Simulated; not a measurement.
# B2Lu, r2SCAN: a self-consistent calculation at fixed positions

Program: an electronic-structure code (development build), plane waves with its own PAW datasets. The cell is strained, with displaced atoms. It was generated, and needn't be a real material.

## Input

Lengths are in Å, energies in eV and positions fractional. Keys for the starting density, mixing and convergence are left out.

```yaml
crystal:
  lattice:
    - [3.341731, -0.028219, -0.053176]
    - [-1.695304, 2.793722, 0.050013]
    - [-0.060747, 0.0309, 3.829824]
  atoms:
    - { symbol: B, position: [0.332204, 0.657093, 0.496908] }
    - { symbol: B, position: [0.710148, 0.310963, 0.463515] }
    - { symbol: Lu, position: [0.973451, 0.9276, 0.981153] }
kpoints:
  mp_grid: { grid: [6, 6, 5], shift: [0.5, 0.5, 0.0] }
magnetization:
  spin_polarized: false
scf:
  occupations: { method: fermi_dirac, width: 0.0429 }
  lower_state_search: "off"
hamiltonian:
  pseudopotentials: { kind: paw }
  xc: r2scan
basis:
  ecutwfc: 500
```

## Result

- Free energy: -15058.7636 eV per cell, -5019.5879 eV per atom (its zero depends on the PAW datasets)
- Energy extrapolated to zero smearing: -15058.7602 eV per cell
- Valence electrons: 31
- k-points at the start of the run: 90
- Spin: not polarised

Electrons near each atom are the smooth valence density's integral over a sphere (radii in Å: B 1.15, Lu 1.40). The spheres may overlap, only waves up to 11 Å⁻¹ are summed, and the values aren't ionic charges.

| Atom | Electrons |
|---|---|
| B 1 | 3.00 |
| B 2 | 3.02 |
| Lu 3 | 23.11 |

Long-wave Fourier components of the smooth valence density, as the integral over the cell of the density times exp(-iG·r), in electrons:

| h k l | d, Å | Re | Im |
|---|---|---|---|
| 0 0 1 | 3.828 | 15.6 | 1.83 |
| 1 -1 0 | 2.885 | 14.4 | -4.37 |
| 1 0 0 | 2.842 | 15.4 | 2.91 |
| 0 1 0 | 2.779 | 13.6 | 7.10 |
| 1 -1 -1 | 2.344 | 14.5 | -6.19 |
| 1 0 -1 | 2.302 | 14.7 | 0.57 |
| 0 1 1 | 2.266 | 12.4 | 7.77 |
| 1 -1 1 | 2.265 | 14.7 | -2.47 |
| 1 0 1 | 2.262 | 14.2 | 3.94 |
| 0 1 -1 | 2.232 | 14.0 | 4.56 |
| 0 0 2 | 1.914 | 12.3 | 2.97 |
| 2 -1 0 | 1.670 | 10.2 | -1.32 |
| 1 -2 0 | 1.632 | 7.40 | -6.66 |
| 1 -1 -2 | 1.622 | 8.20 | -4.76 |

This state isn't known to be the ground state.
